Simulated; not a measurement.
# BiKS2, a composed functional: a self-consistent calculation at fixed positions

Program: an electronic-structure code (development build), plane waves with its own PAW datasets. The cell is strained, with displaced atoms. It was generated, and needn't be a real material.

## Input

Lengths are in Å, energies in eV and positions fractional. Keys for the starting density, mixing and convergence are left out.

```yaml
crystal:
  lattice:
    - [1.980877, 3.537605, 0.097726]
    - [-1.933012, 3.50997, 0.091336]
    - [-0.004558, -2.154519, 7.166419]
  atoms:
    - { symbol: Bi, position: [0.980961, 0.009811, 0.013838] }
    - { symbol: K, position: [0.553316, 0.428011, 0.508741] }
    - { symbol: S, position: [0.761908, 0.742081, 0.230491] }
    - { symbol: S, position: [0.254159, 0.263294, 0.802543] }
kpoints:
  mp_grid: { grid: [5, 5, 3], shift: [0.5, 0.0, 0.5] }
magnetization:
  spin_polarized: false
scf:
  occupations: { method: fermi_dirac }
  lower_state_search: "off"
hamiltonian:
  pseudopotentials: { kind: paw }
  xc: { exchange: r2scan, correlation: pbesol }
basis:
  ecutwfc: 500
```

## Result

- Free energy: -15792.4576 eV per cell, -3948.1144 eV per atom (its zero depends on the PAW datasets)
- Energy extrapolated to zero smearing: -15792.4576 eV per cell
- Valence electrons: 36
- k-points at the start of the run: 38
- Spin: not polarised

Electrons near each atom are the smooth valence density's integral over a sphere (radii in Å: Bi 1.40, K 1.40, S 1.32). The spheres may overlap, only waves up to 11 Å⁻¹ are summed, and the values aren't ionic charges.

| Atom | Electrons |
|---|---|
| Bi 1 | 12.64 |
| K 2 | 7.89 |
| S 3 | 5.41 |
| S 4 | 5.39 |

Long-wave Fourier components of the smooth valence density, as the integral over the cell of the density times exp(-iG·r), in electrons:

| h k l | d, Å | Re | Im |
|---|---|---|---|
| 0 0 1 | 7.222 | 7.49 | -0.95 |
| 0 0 2 | 3.611 | 8.70 | -0.94 |
| 1 1 -1 | 3.445 | 2.03 | 0.24 |
| 1 0 0 | 3.413 | 3.62 | 2.87 |
| 1 1 0 | 3.401 | 7.84 | 1.61 |
| 0 1 0 | 3.372 | 3.28 | -2.96 |
| 1 0 -1 | 3.252 | 7.60 | -0.08 |
| 0 1 -1 | 3.223 | 7.19 | 2.32 |
| 1 0 1 | 2.942 | 17.4 | -2.45 |
| 0 1 1 | 2.911 | 16.9 | 0.18 |
| 1 1 -2 | 2.881 | 16.6 | 3.45 |
| 1 1 1 | 2.807 | 1.33 | -0.29 |
| 1 0 -2 | 2.658 | 0.32 | 2.68 |
| 0 1 -2 | 2.645 | 1.48 | -1.92 |

This state isn't known to be the ground state.
